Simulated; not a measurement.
# DySi2, PBE: a self-consistent calculation at fixed positions

Program: an electronic-structure code (development build), plane waves with its own PAW datasets. The cell is a known structure type with other elements put in, at an estimated volume. It was generated, and needn't be a real material.

## Input

Lengths are in Å, energies in eV and positions fractional. Keys for the starting density, mixing and convergence are left out.

```yaml
crystal:
  lattice:
    - [1.897462, 3.286499, 0.0]
    - [-1.897462, 3.286499, 0.0]
    - [0.0, 0.0, 4.432029]
  atoms:
    - { symbol: Dy, position: [0.0, 0.0, 0.0] }
    - { symbol: Si, position: [0.3333, 0.3334, 0.5] }
    - { symbol: Si, position: [0.6666, 0.6667, 0.5] }
kpoints:
  mp_grid: { grid: [6, 6, 4], shift: [0.0, 0.0, 0.5] }
magnetization:
  spin_polarized: false
scf:
  occupations: { method: fermi_dirac }
  lower_state_search: "off"
hamiltonian:
  pseudopotentials: { kind: paw }
  xc: pbe
basis:
  ecutwfc: 420
```

## Result

- Free energy: -11874.8910 eV per cell, -3958.2970 eV per atom (its zero depends on the PAW datasets)
- Energy extrapolated to zero smearing: -11874.5422 eV per cell
- Valence electrons: 28
- k-points at the start of the run: 26
- Spin: not polarised

Electrons near each atom are the smooth valence density's integral over a sphere (radii in Å: Dy 1.40, Si 1.40). The spheres may overlap, only waves up to 11 Å⁻¹ are summed, and the values aren't ionic charges.

| Atom | Electrons |
|---|---|
| Dy 1 | 17.97 |
| Si 2 | 3.94 |
| Si 3 | 3.94 |

Long-wave Fourier components of the smooth valence density, as the integral over the cell of the density times exp(-iG·r), in electrons:

| h k l | d, Å | Re | Im |
|---|---|---|---|
| 0 0 1 | 4.432 | 11.3 | 0.00 |
| 0 1 0 | 3.287 | 12.0 | 0.00 |
| 1 0 0 | 3.287 | 12.0 | 0.00 |
| 1 1 0 | 3.287 | 12.0 | 0.00 |
| 0 1 1 | 2.640 | 12.2 | 0.00 |
| 0 1 -1 | 2.640 | 12.2 | 0.00 |
| 1 0 1 | 2.640 | 12.2 | 0.00 |
| 1 0 -1 | 2.640 | 12.2 | 0.00 |
| 1 1 1 | 2.640 | 12.2 | 0.00 |
| 1 1 -1 | 2.640 | 12.2 | 0.00 |
| 0 0 2 | 2.216 | 10.2 | 0.00 |
| 1 -1 0 | 1.897 | 7.97 | 0.00 |
| 1 2 0 | 1.897 | 7.97 | 0.00 |
| 2 1 0 | 1.897 | 7.97 | 0.00 |

This state isn't known to be the ground state. Spin polarisation was switched off, and a magnetic state may lie much lower.
